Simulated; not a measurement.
# Cd6Ti2Au2Si2Nd, PBE: a self-consistent calculation at fixed positions

Program: an electronic-structure code (development build), plane waves with its own PAW datasets. The cell is a stack of two films. It was generated, and needn't be a real material.

## Input

Lengths are in Å, energies in eV and positions fractional. Keys for the starting density, mixing and convergence are left out.

```yaml
crystal:
  lattice:
    - [4.330224, 0.015396, -0.074949]
    - [-0.015396, -4.182584, 0.069179]
    - [-0.248234, -0.229126, 14.247825]
  atoms:
    - { symbol: Cd, position: [0.127188, 0.876907, 0.073647] }
    - { symbol: Cd, position: [0.169704, 0.91322, 0.350922] }
    - { symbol: Cd, position: [0.57772, 0.426401, 0.082236] }
    - { symbol: Cd, position: [0.604325, 0.418155, 0.374645] }
    - { symbol: Cd, position: [0.108032, 0.423203, 0.208458] }
    - { symbol: Cd, position: [0.134289, 0.400455, 0.527284] }
    - { symbol: Ti, position: [0.632093, 0.879681, 0.219309] }
    - { symbol: Ti, position: [0.554409, 0.919494, 0.523957] }
    - { symbol: Au, position: [0.555861, 0.33961, 0.631182] }
    - { symbol: Au, position: [0.04136, 0.904282, 0.645488] }
    - { symbol: Si, position: [0.057473, 0.362761, 0.907655] }
    - { symbol: Si, position: [0.076693, 0.412185, 0.748105] }
    - { symbol: Nd, position: [0.579171, 0.816872, 0.837645] }
kpoints:
  mp_grid: { grid: [4, 4, 2], shift: [0.0, 0.0, 0.5] }
magnetization:
  spin_polarized: false
scf:
  occupations: { method: fermi_dirac }
  lower_state_search: "off"
hamiltonian:
  pseudopotentials: { kind: paw }
  xc: pbe
basis:
  ecutwfc: 420
```

## Result

- Free energy: -89424.7959 eV per cell, -6878.8305 eV per atom (its zero depends on the PAW datasets)
- Energy extrapolated to zero smearing: -89424.3632 eV per cell
- Valence electrons: 204
- k-points at the start of the run: 16
- Spin: not polarised

Electrons near each atom are the smooth valence density's integral over a sphere (radii in Å: Cd 1.40, Ti 1.40, Au 1.40, Si 1.40, Nd 1.40). The spheres may overlap, only waves up to 11 Å⁻¹ are summed, and the values aren't ionic charges.

| Atom | Electrons |
|---|---|
| Cd 1 | 18.84 |
| Cd 2 | 18.90 |
| Cd 3 | 18.87 |
| Cd 4 | 18.87 |
| Cd 5 | 18.98 |
| Cd 6 | 19.21 |
| Ti 7 | 10.77 |
| Ti 8 | 11.02 |
| Au 9 | 18.24 |
| Au 10 | 18.09 |
| Si 11 | 3.25 |
| Si 12 | 3.51 |
| Nd 13 | 11.49 |

Long-wave Fourier components of the smooth valence density, as its integral over the cell times exp(-iG·r), in electrons:

| h k l | d, Å | Re | Im |
|---|---|---|---|
| 0 0 1 | 14.236 | -28.2 | -27.7 |
| 0 0 2 | 7.118 | 3.55 | -37.6 |
| 0 0 3 | 4.745 | 6.97 | -1.74 |
| 1 0 0 | 4.328 | -3.24 | -16.9 |
| 1 0 -1 | 4.181 | 10.6 | 9.22 |
| 0 1 0 | 4.181 | -11.1 | -0.25 |
| 1 0 1 | 4.102 | -10.1 | 2.19 |
| 0 1 1 | 4.047 | 0.69 | 26.2 |
| 0 1 -1 | 3.977 | 1.03 | 3.35 |
| 1 0 -2 | 3.756 | 0.48 | 6.51 |
| 0 1 2 | 3.657 | -15.4 | -0.46 |
| 1 0 2 | 3.643 | -11.8 | -16.6 |
| 0 0 4 | 3.559 | -35.7 | -28.1 |
| 0 1 -2 | 3.555 | 4.24 | -13.7 |

This state isn't known to be the ground state.
